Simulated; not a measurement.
# Rb2Sc2S4, PBE: a self-consistent calculation at fixed positions

Program: an electronic-structure code (development build), plane waves with its own PAW datasets. The cell is a slab in vacuum. It was generated, and needn't be a real material.

## Input

Lengths are in Å, energies in eV and positions fractional. Keys for the starting density, mixing and convergence are left out.

```yaml
crystal:
  lattice:
    - [7.957402, 0.0, 0.0]
    - [-1.801988, 6.308299, 0.0]
    - [0.0, 0.0, 13.86846]
  atoms:
    - { symbol: Rb, position: [0.99176, 0.245442, 0.075157] }
    - { symbol: Rb, position: [0.98609, 0.73648, 0.213736] }
    - { symbol: Sc, position: [0.49522, 0.742028, 0.064489] }
    - { symbol: Sc, position: [0.49907, 0.24632, 0.205911] }
    - { symbol: S, position: [0.69256, 0.469048, 0.064009] }
    - { symbol: S, position: [0.670264, 0.9956, 0.209082] }
    - { symbol: S, position: [0.314153, 0.051594, 0.072326] }
    - { symbol: S, position: [0.304557, 0.509596, 0.216544] }
kpoints:
  mp_grid: { grid: [3, 3, 1], shift: [0.5, 0.0, 0.0] }
magnetization:
  spin_polarized: false
scf:
  occupations: { method: fermi_dirac }
  lower_state_search: "off"
hamiltonian:
  pseudopotentials: { kind: paw }
  xc: pbe
basis:
  ecutwfc: 420
```

## Result

- Free energy: -14423.4155 eV per cell, -1802.9269 eV per atom (its zero depends on the PAW datasets)
- Energy extrapolated to zero smearing: -14423.4150 eV per cell
- Valence electrons: 64
- k-points at the start of the run: 5
- Spin: not polarised

Electrons near each atom are the smooth valence density's integral over a sphere (radii in Å: Rb 1.40, Sc 1.40, S 1.32). The spheres may overlap, only waves up to 11 Å⁻¹ are summed, and the values aren't ionic charges.

| Atom | Electrons |
|---|---|
| Rb 1 | 7.48 |
| Rb 2 | 7.46 |
| Sc 3 | 9.23 |
| Sc 4 | 9.52 |
| S 5 | 5.24 |
| S 6 | 5.30 |
| S 7 | 5.26 |
| S 8 | 5.23 |

Long-wave Fourier components of the smooth valence density, as its integral over the cell times exp(-iG·r), in electrons:

| h k l | d, Å | Re | Im |
|---|---|---|---|
| 0 0 1 | 13.868 | 35.5 | -42.9 |
| 1 0 0 | 7.651 | -12.7 | 0.42 |
| 0 0 2 | 6.934 | -6.49 | -34.4 |
| 1 0 1 | 6.699 | -7.55 | 8.70 |
| 1 0 -1 | 6.699 | -7.55 | -7.58 |
| 0 1 0 | 6.308 | -0.83 | -2.32 |
| 0 1 1 | 5.742 | -2.36 | -0.94 |
| 0 1 -1 | 5.742 | 1.69 | -1.65 |
| 1 -1 0 | 5.695 | -0.55 | -0.75 |
| 1 -1 1 | 5.268 | -3.16 | 3.64 |
| 1 -1 -1 | 5.268 | 3.41 | 2.02 |
| 1 0 2 | 5.138 | 0.85 | 7.52 |
| 1 0 -2 | 5.138 | 0.28 | -6.63 |
| 0 1 2 | 4.666 | -2.41 | 1.14 |

This state isn't known to be the ground state.
